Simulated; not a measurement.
# Mo2S4, r2SCAN +U: a self-consistent calculation at fixed positions

Program: an electronic-structure code (development build), plane waves with its own PAW datasets. The cell is strained, with displaced atoms. It was generated, and needn't be a real material.

## Input

Lengths are in Å, energies in eV and positions fractional. Keys for the starting density, mixing and convergence are left out.

```yaml
crystal:
  lattice:
    - [3.161559, 0.003225, -0.001562]
    - [-1.577987, 2.735952, -0.002821]
    - [-0.006074, -0.016179, 12.309577]
  atoms:
    - { symbol: Mo, position: [0.323717, 0.668373, 0.247955] }
    - { symbol: Mo, position: [0.690057, 0.33844, 0.747943] }
    - { symbol: S, position: [0.316144, 0.668513, 0.629431] }
    - { symbol: S, position: [0.647527, 0.334322, 0.121903] }
    - { symbol: S, position: [0.361996, 0.670367, 0.866128] }
    - { symbol: S, position: [0.690916, 0.346012, 0.367092] }
kpoints:
  mp_grid: { grid: [7, 7, 2], shift: [0.5, 0.5, 0.5] }
magnetization:
  spin_polarized: false
scf:
  occupations: { method: fermi_dirac, width: 0.0962 }
  lower_state_search: "off"
hamiltonian:
  pseudopotentials: { kind: paw }
  xc: r2scan
  hubbard: { projectors: atomic, sites: [{ species: Mo, l: d, u_eff: 1.99 }] }
basis:
  ecutwfc: 500
```

## Result

- Free energy: -13559.6091 eV per cell, -2259.9349 eV per atom (its zero depends on the PAW datasets)
- Energy extrapolated to zero smearing: -13559.6084 eV per cell
- Valence electrons: 52
- k-points at the start of the run: 49
- Spin: not polarised

Electrons near each atom are the smooth valence density's integral over a sphere (radii in Å: Mo 1.40, S 1.32). The spheres may overlap, only waves up to 11 Å⁻¹ are summed, and the values aren't ionic charges.

| Atom | Electrons |
|---|---|
| Mo 1 | 13.11 |
| Mo 2 | 13.25 |
| S 3 | 5.63 |
| S 4 | 5.50 |
| S 5 | 5.63 |
| S 6 | 5.62 |

Eigenvalues of the Hubbard occupation matrices (for one spin):

- Mo 1 4d: 0.67 0.68 0.69 0.70 0.73
- Mo 2 4d: 0.67 0.69 0.69 0.71 0.73

Long-wave Fourier components of the smooth valence density, as its integral over the cell times exp(-iG·r), in electrons:

| h k l | d, Å | Re | Im |
|---|---|---|---|
| 0 0 1 | 12.309 | 0.16 | 0.21 |
| 0 0 2 | 6.155 | -24.9 | -0.65 |
| 0 0 3 | 4.103 | 0.33 | -0.45 |
| 0 0 4 | 3.077 | 5.23 | -0.21 |
| 1 0 0 | 2.740 | -10.2 | 0.37 |
| 0 1 0 | 2.738 | -11.7 | 0.29 |
| 1 -1 0 | 2.736 | -12.3 | 0.14 |
| 1 0 -1 | 2.676 | 6.44 | -0.34 |
| 0 1 -1 | 2.674 | -6.33 | 0.13 |
| 1 0 1 | 2.674 | -7.87 | 0.32 |
| 0 1 1 | 2.671 | 6.49 | -0.17 |
| 1 -1 1 | 2.671 | 6.31 | -0.23 |
| 1 -1 -1 | 2.670 | -5.16 | 0.37 |
| 1 0 -2 | 2.505 | 5.75 | -0.22 |

This state isn't known to be the ground state.
